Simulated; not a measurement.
# Sn2Ge2Li2, PBE: a self-consistent calculation at fixed positions

Program: an electronic-structure code (development build), plane waves with its own PAW datasets. The cell is a known structure type with other elements put in, then strained and with its atoms displaced. It was generated, and needn't be a real material.

## Input

Lengths are in Å, energies in eV and positions fractional. Keys for the starting density, mixing and convergence are left out.

```yaml
crystal:
  lattice:
    - [4.228163, 0.023472, 0.002525]
    - [-2.093754, 3.698324, -0.028127]
    - [0.004102, -0.050398, 7.176738]
  atoms:
    - { symbol: Sn, position: [0.335319, 0.650523, 0.044996] }
    - { symbol: Sn, position: [0.667213, 0.328318, 0.547025] }
    - { symbol: Ge, position: [0.302208, 0.633191, 0.443045] }
    - { symbol: Ge, position: [0.654504, 0.336109, 0.940386] }
    - { symbol: Li, position: [0.98488, 0.002985, 0.257226] }
    - { symbol: Li, position: [0.004265, 0.008682, 0.755756] }
kpoints:
  mp_grid: { grid: [5, 5, 3], shift: [0.0, 0.0, 0.0] }
magnetization:
  spin_polarized: false
scf:
  occupations: { method: methfessel_paxton, width: 0.0883 }
  lower_state_search: "off"
hamiltonian:
  pseudopotentials: { kind: paw }
  xc: pbe
basis:
  ecutwfc: 420
```

## Result

- Free energy: -21046.9812 eV per cell, -3507.8302 eV per atom (its zero depends on the PAW datasets)
- Energy extrapolated to zero smearing: -21046.9815 eV per cell
- Valence electrons: 62
- k-points at the start of the run: 38
- Spin: not polarised

Electrons near each atom are the smooth valence density's integral over a sphere (radii in Å: Sn 1.40, Ge 1.40, Li 1.40). The spheres may overlap, only waves up to 11 Å⁻¹ are summed, and the values aren't ionic charges.

| Atom | Electrons |
|---|---|
| Sn 1 | 12.49 |
| Sn 2 | 12.49 |
| Ge 3 | 13.19 |
| Ge 4 | 13.19 |
| Li 5 | 2.69 |
| Li 6 | 2.69 |

Long-wave Fourier components of the smooth valence density, as its integral over the cell times exp(-iG·r), in electrons:

| h k l | d, Å | Re | Im |
|---|---|---|---|
| 0 0 1 | 7.176 | -0.05 | 0.36 |
| 0 1 0 | 3.710 | -18.8 | -2.07 |
| 1 0 0 | 3.691 | -15.1 | -1.10 |
| 1 -1 0 | 3.656 | -14.5 | 0.57 |
| 0 0 2 | 3.588 | 27.5 | 4.31 |
| 0 1 -1 | 3.315 | -9.68 | -1.64 |
| 1 0 -1 | 3.290 | 8.12 | 3.26 |
| 0 1 1 | 3.276 | 10.7 | -0.27 |
| 1 0 1 | 3.274 | -13.0 | 1.35 |
| 1 -1 1 | 3.268 | 12.8 | -2.30 |
| 1 -1 -1 | 3.247 | -9.26 | -1.95 |
| 0 1 -2 | 2.598 | -17.9 | 1.82 |
| 1 0 -2 | 2.580 | -15.7 | -0.03 |
| 1 -1 2 | 2.571 | -14.1 | -1.25 |

This state isn't known to be the ground state.
